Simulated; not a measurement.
# Cl6HfPb4, PBE: a self-consistent calculation at fixed positions

Program: an electronic-structure code (development build), plane waves with its own PAW datasets. The cell is a known structure type with other elements put in, then strained and with its atoms displaced. It was generated, and needn't be a real material.

## Input

Lengths are in Å, energies in eV and positions fractional. Keys for the starting density, mixing and convergence are left out.

```yaml
crystal:
  lattice:
    - [6.686843, 0.056401, -0.023095]
    - [0.674814, 6.890878, 0.014622]
    - [1.911063, 2.069835, 7.318367]
  atoms:
    - { symbol: Cl, position: [0.140274, 0.672652, 0.086068] }
    - { symbol: Cl, position: [0.887082, 0.338361, 0.885295] }
    - { symbol: Hf, position: [0.014867, 0.994859, 0.992324] }
    - { symbol: Cl, position: [0.203783, 0.026053, 0.690728] }
    - { symbol: Cl, position: [0.777371, 0.977025, 0.282282] }
    - { symbol: Cl, position: [0.263452, 0.136598, 0.102277] }
    - { symbol: Cl, position: [0.743384, 0.864985, 0.896072] }
    - { symbol: Pb, position: [0.497608, 0.408331, 0.296296] }
    - { symbol: Pb, position: [0.487781, 0.597115, 0.709383] }
    - { symbol: Pb, position: [0.286112, 0.658979, 0.469104] }
    - { symbol: Pb, position: [0.739724, 0.327135, 0.539486] }
kpoints:
  mp_grid: { grid: [3, 3, 3], shift: [0.5, 0.5, 0.0] }
magnetization:
  spin_polarized: false
scf:
  occupations: { method: fermi_dirac }
  lower_state_search: "off"
hamiltonian:
  pseudopotentials: { kind: paw }
  xc: pbe
basis:
  ecutwfc: 420
```

## Result

- Free energy: -69830.6464 eV per cell, -6348.2406 eV per atom (its zero depends on the PAW datasets)
- Energy extrapolated to zero smearing: -69830.6417 eV per cell
- Valence electrons: 124
- k-points at the start of the run: 14
- Spin: not polarised

Electrons near each atom are the smooth valence density's integral over a sphere (radii in Å: Cl 1.28, Hf 1.40, Pb 1.40). The spheres may overlap, only waves up to 11 Å⁻¹ are summed, and the values aren't ionic charges.

| Atom | Electrons |
|---|---|
| Cl 1 | 6.33 |
| Cl 2 | 6.27 |
| Hf 3 | 24.19 |
| Cl 4 | 6.30 |
| Cl 5 | 6.27 |
| Cl 6 | 6.24 |
| Cl 7 | 6.24 |
| Pb 8 | 12.07 |
| Pb 9 | 12.11 |
| Pb 10 | 12.20 |
| Pb 11 | 12.01 |

Long-wave Fourier components of the smooth valence density, as its integral over the cell times exp(-iG·r), in electrons:

| h k l | d, Å | Re | Im |
|---|---|---|---|
| 0 0 1 | 7.320 | 9.83 | 2.58 |
| 0 1 0 | 6.625 | 5.62 | 0.64 |
| 1 0 0 | 6.482 | 6.56 | -3.50 |
| 0 1 1 | 5.753 | 31.6 | 2.20 |
| 1 0 1 | 5.499 | 31.6 | 1.01 |
| 1 1 1 | 4.832 | 17.7 | 2.19 |
| 1 1 0 | 4.725 | 53.7 | -1.60 |
| 1 -1 0 | 4.546 | 23.0 | 1.11 |
| 1 0 -1 | 4.391 | 38.1 | -4.65 |
| 0 1 -1 | 4.357 | 38.7 | 1.59 |
| 1 -1 -1 | 3.916 | 31.4 | -3.34 |
| 1 -1 1 | 3.810 | 21.4 | -3.93 |
| 0 0 2 | 3.660 | 17.9 | 0.82 |
| 0 1 2 | 3.652 | 15.2 | 1.23 |

This state isn't known to be the ground state.
